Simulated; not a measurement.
# La8Ge4Mg4O24, r2SCAN: a self-consistent calculation at fixed positions

Program: an electronic-structure code (development build), plane waves with its own PAW datasets. The cell is a slab in vacuum. It was generated, and needn't be a real material.

## Input

Lengths are in Å, energies in eV and positions fractional. Keys for the starting density, mixing and convergence are left out.

```yaml
crystal:
  lattice:
    - [5.309063, 0.0, 0.0]
    - [2.578486, -4.612927, 0.0]
    - [0.0, 0.0, 33.27236097]
  atoms:
    - { symbol: La, position: [0.883326, 0.833936, 0.28037922] }
    - { symbol: La, position: [0.193346, 0.19512, 0.40532875] }
    - { symbol: La, position: [0.507042, 0.492421, 0.54378874] }
    - { symbol: La, position: [0.858174, 0.810697, 0.67483475] }
    - { symbol: Ge, position: [0.545557, 0.532284, 0.25546729] }
    - { symbol: Ge, position: [0.876263, 0.806293, 0.38869409] }
    - { symbol: Ge, position: [0.189441, 0.205119, 0.51101199] }
    - { symbol: Ge, position: [0.502447, 0.471929, 0.64621334] }
    - { symbol: Mg, position: [0.200497, 0.205224, 0.31822718] }
    - { symbol: Mg, position: [0.549989, 0.472994, 0.44998621] }
    - { symbol: Mg, position: [0.871542, 0.839248, 0.57357401] }
    - { symbol: Mg, position: [0.192886, 0.14844, 0.70860837] }
    - { symbol: O, position: [0.994247, 0.013378, 0.35123269] }
    - { symbol: O, position: [0.305368, 0.405338, 0.47833461] }
    - { symbol: O, position: [0.62942, 0.715932, 0.60501072] }
    - { symbol: O, position: [0.985269, 0.981429, 0.73939804] }
    - { symbol: O, position: [0.866654, 0.380464, 0.27567369] }
    - { symbol: O, position: [0.220971, 0.642573, 0.40634984] }
    - { symbol: O, position: [0.489703, 0.034245, 0.54034475] }
    - { symbol: O, position: [0.927663, 0.244301, 0.6682056] }
    - { symbol: O, position: [0.391352, 0.822067, 0.28485515] }
    - { symbol: O, position: [0.723181, 0.133937, 0.41608986] }
    - { symbol: O, position: [0.037879, 0.441145, 0.54627676] }
    - { symbol: O, position: [0.37057, 0.809687, 0.67172556] }
    - { symbol: O, position: [0.530373, 0.066776, 0.3569568] }
    - { symbol: O, position: [0.831334, 0.36263, 0.47925885] }
    - { symbol: O, position: [0.214888, 0.647598, 0.62193093] }
    - { symbol: O, position: [0.515605, 0.973529, 0.74453271] }
    - { symbol: O, position: [0.94645, 0.566239, 0.34140584] }
    - { symbol: O, position: [0.337174, 0.894648, 0.47689022] }
    - { symbol: O, position: [0.65031, 0.250902, 0.61070896] }
    - { symbol: O, position: [0.018129, 0.548345, 0.72858934] }
    - { symbol: O, position: [0.472677, 0.324737, 0.28106134] }
    - { symbol: O, position: [0.75953, 0.645145, 0.40728661] }
    - { symbol: O, position: [0.084268, 0.943624, 0.54254723] }
    - { symbol: O, position: [0.434747, 0.255895, 0.67685856] }
    - { symbol: La, position: [0.523314, 0.502743, 0.35021243] }
    - { symbol: La, position: [0.851667, 0.845847, 0.47921543] }
    - { symbol: La, position: [0.156562, 0.166995, 0.6108175] }
    - { symbol: La, position: [0.571124, 0.452453, 0.74075643] }
kpoints:
  mp_grid: { grid: [4, 4, 1], shift: [0.0, 0.5, 0.0] }
magnetization:
  spin_polarized: false
scf:
  occupations: { method: fermi_dirac, width: 0.071 }
  lower_state_search: "off"
hamiltonian:
  pseudopotentials: { kind: paw }
  xc: r2scan
efield:
  axis: 3
  dipole_correction: true
  amplitude: 0.257
basis:
  ecutwfc: 500
```

## Result

- Free energy: -88713.4687 eV per cell, -2217.8367 eV per atom (its zero depends on the PAW datasets)
- Energy extrapolated to zero smearing: -88713.3957 eV per cell
- Valence electrons: 328
- k-points at the start of the run: 8
- Spin: not polarised

Electrons near each atom are the smooth valence density's integral over a sphere (radii in Å: La 1.40, Ge 1.40, Mg 1.40, O 0.95). The spheres may overlap, only waves up to 11 Å⁻¹ are summed, and the values aren't ionic charges.

| Atom | Electrons |
|---|---|
| La 1 | 8.16 |
| La 2 | 8.35 |
| La 3 | 8.26 |
| La 4 | 8.43 |
| Ge 5 | 16.17 |
| Ge 6 | 17.16 |
| Ge 7 | 16.03 |
| Ge 8 | 17.02 |
| Mg 9 | 10.03 |
| Mg 10 | 11.41 |
| Mg 11 | 10.16 |
| Mg 12 | 10.84 |
| O 13 | 5.80 |
| O 14 | 5.93 |
| O 15 | 5.76 |
| O 16 | 5.54 |
| O 17 | 5.95 |
| O 18 | 5.96 |
| O 19 | 5.92 |
| O 20 | 5.87 |
| O 21 | 5.93 |
| O 22 | 5.92 |
| O 23 | 6.02 |
| O 24 | 5.86 |
| O 25 | 5.89 |
| O 26 | 5.91 |
| O 27 | 6.06 |
| O 28 | 5.53 |
| O 29 | 5.87 |
| O 30 | 5.80 |
| O 31 | 6.04 |
| O 32 | 5.65 |
| O 33 | 6.01 |
| O 34 | 6.31 |
| O 35 | 5.87 |
| O 36 | 5.96 |
| La 37 | 8.34 |
| La 38 | 8.23 |
| La 39 | 8.33 |
| La 40 | 8.09 |

Long-wave Fourier components of the smooth valence density, as its integral over the cell times exp(-iG·r), in electrons:

| h k l | d, Å | Re | Im |
|---|---|---|---|
| 0 0 1 | 33.272 | -199 | 0.52 |
| 0 0 2 | 16.636 | -14.0 | 0.67 |
| 0 0 3 | 11.091 | 64.8 | -2.79 |
| 0 0 4 | 8.318 | 11.9 | 4.17 |
| 0 0 5 | 6.654 | -35.1 | -2.95 |
| 0 0 6 | 5.545 | -9.23 | -4.05 |
| 0 0 7 | 4.753 | 11.4 | 15.3 |
| 1 0 0 | 4.634 | -9.05 | -0.49 |
| 0 1 0 | 4.613 | -13.4 | -8.88 |
| 1 0 1 | 4.590 | 10.1 | 4.42 |
| 1 0 -1 | 4.590 | -14.5 | 2.70 |
| 0 1 1 | 4.569 | 11.8 | 18.2 |
| 0 1 -1 | 4.569 | -4.11 | -5.87 |
| 1 1 0 | 4.569 | 6.81 | -0.85 |

This state isn't known to be the ground state.
